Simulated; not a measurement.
# YbH2, r2SCAN with spin-orbit coupling: a self-consistent calculation at fixed positions

Program: an electronic-structure code (development build), plane waves with its own PAW datasets. The cell is a crystal's, with a point defect. It was generated, and needn't be a real material.

## Input

Lengths are in Å, energies in eV and positions fractional. Keys for the starting density, mixing and convergence are left out.

```yaml
crystal:
  lattice:
    - [-0.051822, 2.584127, 2.516394]
    - [2.397783, -0.021429, 2.486001]
    - [2.34703, 2.50298, 0.029325]
  atoms:
    - { symbol: Yb, position: [0.916477, 0.052809, 0.984274], spin: 1, spin_axis: [0.20788, -0.45154, 0.86769] }
    - { symbol: H, position: [0.176713, 0.344589, 0.196086] }
    - { symbol: H, position: [0.664247, 0.712806, 0.97515] }
kpoints:
  mp_grid: { grid: [6, 6, 6], shift: [0.5, 0.5, 0.5] }
magnetization:
  noncollinear: true
  spin_orbit: true
scf:
  occupations: { method: methfessel_paxton, width: 0.0439 }
hamiltonian:
  pseudopotentials: { kind: paw_fr }
  xc: r2scan
basis:
  ecutwfc: 500
```

## Result

- Free energy: -13814.9586 eV per cell, -4604.9862 eV per atom (its zero depends on the PAW datasets)
- Energy extrapolated to zero smearing: -13814.9587 eV per cell
- Valence electrons: 26
- k-points at the start of the run: 216
- Spin: spinor wavefunctions
- Total spin moment of the cell: about (0.0, -0.1, 0.1) μB

Electrons near each atom are the smooth valence density's integral over a sphere (radii in Å: Yb 1.40, H 0.66). The spheres may overlap, only waves up to 11 Å⁻¹ are summed, and the values aren't ionic charges. The spin moments are the program's own, under a smooth weight round each atom that overlaps its neighbours', so an atom can show some of a neighbour's spin and they needn't add up to the total.

| Atom | Electrons | Spin moment (x, y, z), μB |
|---|---|---|
| Yb 1 | 22.26 | 0.02, -0.06, 0.11 |
| H 2 | 0.73 | 0.00, 0.00, 0.01 |
| H 3 | 0.76 | 0.00, -0.01, 0.01 |

Long-wave Fourier components of the smooth valence density, as the integral over the cell of the density times exp(-iG·r), in electrons:

| h k l | d, Å | Re | Im |
|---|---|---|---|
| 1 0 0 | 2.922 | 14.0 | 8.09 |
| 0 1 0 | 2.877 | 14.5 | -5.09 |
| 1 1 1 | 2.841 | 14.6 | 4.67 |
| 0 0 1 | 2.799 | 16.7 | 0.96 |
| 1 0 1 | 2.552 | 11.0 | 8.69 |
| 1 1 0 | 2.486 | 13.0 | 2.38 |
| 0 1 1 | 2.397 | 12.8 | -2.46 |
| 2 1 1 | 1.802 | 8.01 | 7.89 |
| 1 -1 0 | 1.784 | 7.45 | 8.35 |
| 0 1 -1 | 1.760 | 9.54 | -4.18 |
| 1 2 1 | 1.726 | 10.7 | -0.71 |
| 1 0 -1 | 1.725 | 9.32 | 4.54 |
| 1 1 2 | 1.712 | 9.28 | 3.58 |
| 2 0 1 | 1.555 | 3.08 | 7.51 |

This state isn't known to be the ground state.
